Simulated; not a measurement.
# Be4Co4, r2SCAN: a self-consistent calculation at fixed positions

Program: an electronic-structure code (development build), plane waves with its own PAW datasets. The cell is strained, with displaced atoms. It was generated, and needn't be a real material.

## Input

Lengths are in Å, energies in eV and positions fractional. Keys for the starting density, mixing and convergence are left out.

```yaml
crystal:
  lattice:
    - [5.273202, 2.664972, -0.002936]
    - [0.020391, 5.289163, 0.017823]
    - [-0.005924, 0.008911, 2.62395]
  atoms:
    - { symbol: Be, position: [0.98861, 0.004801, 0.98567] }
    - { symbol: Be, position: [0.984931, 0.494678, 0.990873] }
    - { symbol: Be, position: [0.47701, 0.24208, 0.906439] }
    - { symbol: Be, position: [0.490408, 0.714404, 0.114268] }
    - { symbol: Co, position: [0.1875, 0.152838, 0.443022] }
    - { symbol: Co, position: [0.268062, 0.658347, 0.543212] }
    - { symbol: Co, position: [0.748848, 0.351676, 0.486563] }
    - { symbol: Co, position: [0.717239, 0.882058, 0.507792] }
kpoints:
  mp_grid: { grid: [4, 4, 7], shift: [0.5, 0.5, 0.0] }
magnetization:
  spin_polarized: false
scf:
  occupations: { method: fermi_dirac }
  lower_state_search: "off"
hamiltonian:
  pseudopotentials: { kind: paw }
  xc: r2scan
basis:
  ecutwfc: 500
```

## Result

- Free energy: -20898.8815 eV per cell, -2612.3602 eV per atom (its zero depends on the PAW datasets)
- Energy extrapolated to zero smearing: -20898.7610 eV per cell
- Valence electrons: 76
- k-points at the start of the run: 56
- Spin: not polarised

Electrons near each atom are the smooth valence density's integral over a sphere (radii in Å: Be 1.31, Co 1.39). The spheres may overlap, only waves up to 11 Å⁻¹ are summed, and the values aren't ionic charges.

| Atom | Electrons |
|---|---|
| Be 1 | 2.74 |
| Be 2 | 2.50 |
| Be 3 | 2.43 |
| Be 4 | 3.09 |
| Co 5 | 17.27 |
| Co 6 | 17.23 |
| Co 7 | 17.30 |
| Co 8 | 17.01 |

Long-wave Fourier components of the smooth valence density, as its integral over the cell times exp(-iG·r), in electrons:

| h k l | d, Å | Re | Im |
|---|---|---|---|
| 1 0 0 | 5.263 | 0.88 | 0.89 |
| 1 1 0 | 4.741 | 5.44 | -6.15 |
| 0 1 0 | 4.711 | 2.33 | -1.72 |
| 2 1 0 | 2.934 | -5.85 | -11.0 |
| 1 -1 0 | 2.913 | -0.89 | 8.57 |
| 1 2 0 | 2.644 | -43.2 | 1.09 |
| 2 0 0 | 2.631 | -40.5 | -10.2 |
| 0 0 1 | 2.624 | -44.1 | -1.39 |
| 2 2 0 | 2.370 | 8.83 | -2.36 |
| 0 2 0 | 2.356 | -10.3 | 0.91 |
| 1 0 -1 | 2.353 | -0.05 | 0.18 |
| 1 0 1 | 2.344 | -0.52 | -3.47 |
| 0 1 1 | 2.300 | -7.91 | -1.83 |
| 1 1 1 | 2.300 | -9.36 | 7.26 |

This state isn't known to be the ground state.
